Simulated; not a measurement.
# GeCu2Se4Cd, a composed functional: a self-consistent calculation at fixed positions

Program: an electronic-structure code (development build), plane waves with its own PAW datasets. The cell matches entry 1531472 of the Crystallography Open Database, at 1.011 times its volume per atom.

## Input

Lengths are in Å, energies in eV and positions fractional. Keys for the starting density, mixing and convergence are left out.

```yaml
crystal:
  lattice:
    - [0.0, 5.768763, 0.0]
    - [5.768763, 0.0, 0.0]
    - [2.884381, 2.884381, -5.54642]
  atoms:
    - { symbol: Ge, position: [0.5, 0.5, 0.0] }
    - { symbol: Cu, position: [0.25, 0.75, 0.5] }
    - { symbol: Cu, position: [0.75, 0.25, 0.5] }
    - { symbol: Se, position: [0.4042, 0.4042, 0.7326] }
    - { symbol: Se, position: [0.5958, 0.1368, 0.2674] }
    - { symbol: Se, position: [0.8632, 0.8632, 0.7326] }
    - { symbol: Se, position: [0.1368, 0.5958, 0.2674] }
    - { symbol: Cd, position: [0.0, 0.0, 0.0] }
kpoints:
  mp_grid: { grid: [2, 2, 2], shift: [0, 0, 0] }
magnetization:
  spin_polarized: false
scf:
  occupations: { method: gaussian, width: 0.0217 }
hamiltonian:
  pseudopotentials: { kind: paw }
  xc: { exchange: pbesol, correlation: pbesol, exx: { coeff: 0.13 } }
basis:
  ecutwfc: 420
```

## Result

The hybrid ran on the mesh above. Its free energy and density were then corrected to a 4×4×3 mesh, by adding the change that a PBEsol run showed between the two meshes.

- Free energy: -47372.7322 eV per cell, -5921.5915 eV per atom (its zero depends on the PAW datasets)
- Valence electrons: 136
- k-points at the start of the run: 4
- Spin: not polarised

Electrons near each atom are the smooth valence density's integral over a sphere (radii in Å: Ge 1.40, Cu 1.40, Se 1.40, Cd 1.40). The spheres may overlap, only waves up to 11 Å⁻¹ are summed, and the values aren't ionic charges.

| Atom | Electrons |
|---|---|
| Ge 1 | 13.04 |
| Cu 2 | 18.60 |
| Cu 3 | 18.60 |
| Se 4 | 15.14 |
| Se 5 | 15.14 |
| Se 6 | 15.14 |
| Se 7 | 15.14 |
| Cd 8 | 18.71 |

Long-wave Fourier components of the smooth valence density, as its integral over the cell times exp(-iG·r), in electrons:

| h k l | d, Å | Re | Im |
|---|---|---|---|
| 0 0 1 | 5.546 | -11.3 | 0.00 |
| 0 1 1 | 5.118 | 0.45 | 0.00 |
| 1 0 1 | 5.118 | 0.45 | 0.00 |
| 0 1 0 | 5.118 | 0.45 | 0.00 |
| 1 0 0 | 5.118 | 0.45 | 0.00 |
| 1 -1 0 | 4.079 | -5.05 | 0.00 |
| 1 1 1 | 4.079 | -5.05 | 0.00 |
| 1 -1 1 | 3.286 | 54.5 | 45.0 |
| 1 1 2 | 3.286 | 54.5 | -45.0 |
| 1 -1 -1 | 3.286 | 54.5 | -45.0 |
| 1 1 0 | 3.286 | 54.5 | 45.0 |
| 1 0 2 | 3.113 | 8.74 | 0.00 |
| 0 1 2 | 3.113 | 8.74 | 0.00 |
| 0 1 -1 | 3.113 | 8.74 | 0.00 |

This state isn't known to be the ground state.
